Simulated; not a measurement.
# SrO3V, PBE: a self-consistent calculation at fixed positions

Program: an electronic-structure code (development build), plane waves with its own PAW datasets. The cell is a crystal's, with a point defect. It was generated, and needn't be a real material.

## Input

Lengths are in Å, energies in eV and positions fractional. Keys for the starting density, mixing and convergence are left out.

```yaml
crystal:
  lattice:
    - [4.048776, 0.089394, 0.041182]
    - [0.089394, 3.823142, -0.028419]
    - [0.041182, -0.028419, 3.976787]
  atoms:
    - { symbol: Sr, position: [0.985354, 0.006045, 0.988672] }
    - { symbol: O, position: [0.501352, 0.51572, 0.507301] }
    - { symbol: O, position: [0.501226, 0.007256, 0.482841] }
    - { symbol: V, position: [0.004722, 0.500093, 0.516447] }
    - { symbol: O, position: [0.488129, 0.529125, 0.009377] }
kpoints:
  mp_grid: { grid: [5, 5, 5], shift: [0.5, 0.5, 0.0] }
magnetization:
  spin_polarized: false
scf:
  occupations: { method: methfessel_paxton, width: 0.1903 }
  lower_state_search: "off"
hamiltonian:
  pseudopotentials: { kind: paw }
  xc: pbe
basis:
  ecutwfc: 420
```

## Result

- Free energy: -8151.0854 eV per cell, -1630.2171 eV per atom (its zero depends on the PAW datasets)
- Energy extrapolated to zero smearing: -8151.0828 eV per cell
- Valence electrons: 41
- k-points at the start of the run: 63
- Spin: not polarised

Electrons near each atom are the smooth valence density's integral over a sphere (radii in Å: Sr 1.40, O 0.95, V 1.40). The spheres may overlap, only waves up to 11 Å⁻¹ are summed, and the values aren't ionic charges.

| Atom | Electrons |
|---|---|
| Sr 1 | 8.30 |
| O 2 | 5.49 |
| O 3 | 5.42 |
| V 4 | 12.22 |
| O 5 | 5.42 |

Long-wave Fourier components of the smooth valence density, as its integral over the cell times exp(-iG·r), in electrons:

| h k l | d, Å | Re | Im |
|---|---|---|---|
| 1 0 0 | 4.045 | 0.89 | -0.02 |
| 0 0 1 | 3.976 | -8.42 | 0.84 |
| 0 1 0 | 3.820 | -8.36 | 0.93 |
| 1 0 1 | 2.866 | 0.37 | 1.91 |
| 1 1 0 | 2.843 | 0.38 | -0.18 |
| 1 0 -1 | 2.806 | 0.34 | -1.39 |
| 0 1 -1 | 2.776 | 7.78 | 1.31 |
| 0 1 1 | 2.734 | 7.67 | -0.52 |
| 1 -1 0 | 2.716 | 0.06 | 1.99 |
| 1 1 1 | 2.316 | 13.4 | -0.37 |
| 1 1 -1 | 2.309 | 13.4 | -0.09 |
| 1 -1 1 | 2.269 | 12.9 | 0.76 |
| 1 -1 -1 | 2.217 | 12.6 | 1.01 |
| 2 0 0 | 2.022 | 17.2 | 0.42 |

This state isn't known to be the ground state.
